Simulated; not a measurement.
# F2S2La2, PBEsol: a self-consistent calculation at fixed positions

Program: an electronic-structure code (development build), plane waves with its own PAW datasets. The cell is a crystal's, with a point defect. It was generated, and needn't be a real material. It carries a charge of +2 e.

## Input

Lengths are in Å, energies in eV and positions fractional. Keys for the starting density, mixing and convergence are left out.

```yaml
crystal:
  lattice:
    - [4.069403, -0.082146, -0.028614]
    - [-0.082146, 3.972565, 0.150461]
    - [-0.049367, 0.259583, 7.046279]
  atoms:
    - { symbol: F, position: [0.755271, 0.241993, 0.993489] }
    - { symbol: S, position: [0.24188, 0.772415, 0.995862] }
    - { symbol: La, position: [0.222486, 0.236571, 0.227163] }
    - { symbol: La, position: [0.752305, 0.745978, 0.755088] }
    - { symbol: S, position: [0.254016, 0.251422, 0.642961] }
    - { symbol: F, position: [0.744484, 0.769153, 0.352956] }
kpoints:
  mp_grid: { grid: [5, 5, 3], shift: [0.0, 0.0, 0.0] }
magnetization:
  spin_polarized: false
scf:
  occupations: { method: fermi_dirac }
  lower_state_search: "off"
hamiltonian:
  pseudopotentials: { kind: paw }
  xc: pbesol
total_charge: 2
basis:
  ecutwfc: 420
```

## Result

- Free energy: -15721.1126 eV per cell, -2620.1854 eV per atom (its zero depends on the PAW datasets)
- Energy extrapolated to zero smearing: -15721.0287 eV per cell
- Valence electrons: 46
- k-points at the start of the run: 38
- Spin: not polarised

Electrons near each atom are the smooth valence density's integral over a sphere (radii in Å: F 0.96, S 1.32, La 1.40). The spheres may overlap, only waves up to 11 Å⁻¹ are summed, and the values aren't ionic charges.

| Atom | Electrons |
|---|---|
| F 1 | 6.62 |
| S 2 | 5.34 |
| La 3 | 8.03 |
| La 4 | 8.09 |
| S 5 | 5.03 |
| F 6 | 6.56 |

Long-wave Fourier components of the smooth valence density, as the integral over the cell of the density times exp(-iG·r), in electrons:

| h k l | d, Å | Re | Im |
|---|---|---|---|
| 0 0 1 | 7.031 | 6.15 | -0.81 |
| 1 0 0 | 4.067 | 1.22 | 4.90 |
| 0 1 0 | 3.962 | 1.89 | 0.16 |
| 0 1 1 | 3.567 | -2.36 | -5.79 |
| 1 0 -1 | 3.538 | 3.60 | 1.14 |
| 0 0 2 | 3.515 | -3.06 | 2.00 |
| 1 0 1 | 3.502 | -2.16 | -0.20 |
| 0 1 -1 | 3.347 | 2.54 | -3.63 |
| 1 -1 0 | 2.896 | 7.52 | 0.95 |
| 1 1 0 | 2.783 | -6.81 | -0.52 |
| 1 -1 -1 | 2.739 | -12.2 | 2.32 |
| 0 1 2 | 2.732 | -7.69 | -3.61 |
| 1 0 -2 | 2.675 | 8.12 | 2.17 |
| 1 0 2 | 2.644 | -8.46 | 1.70 |

This state isn't known to be the ground state.
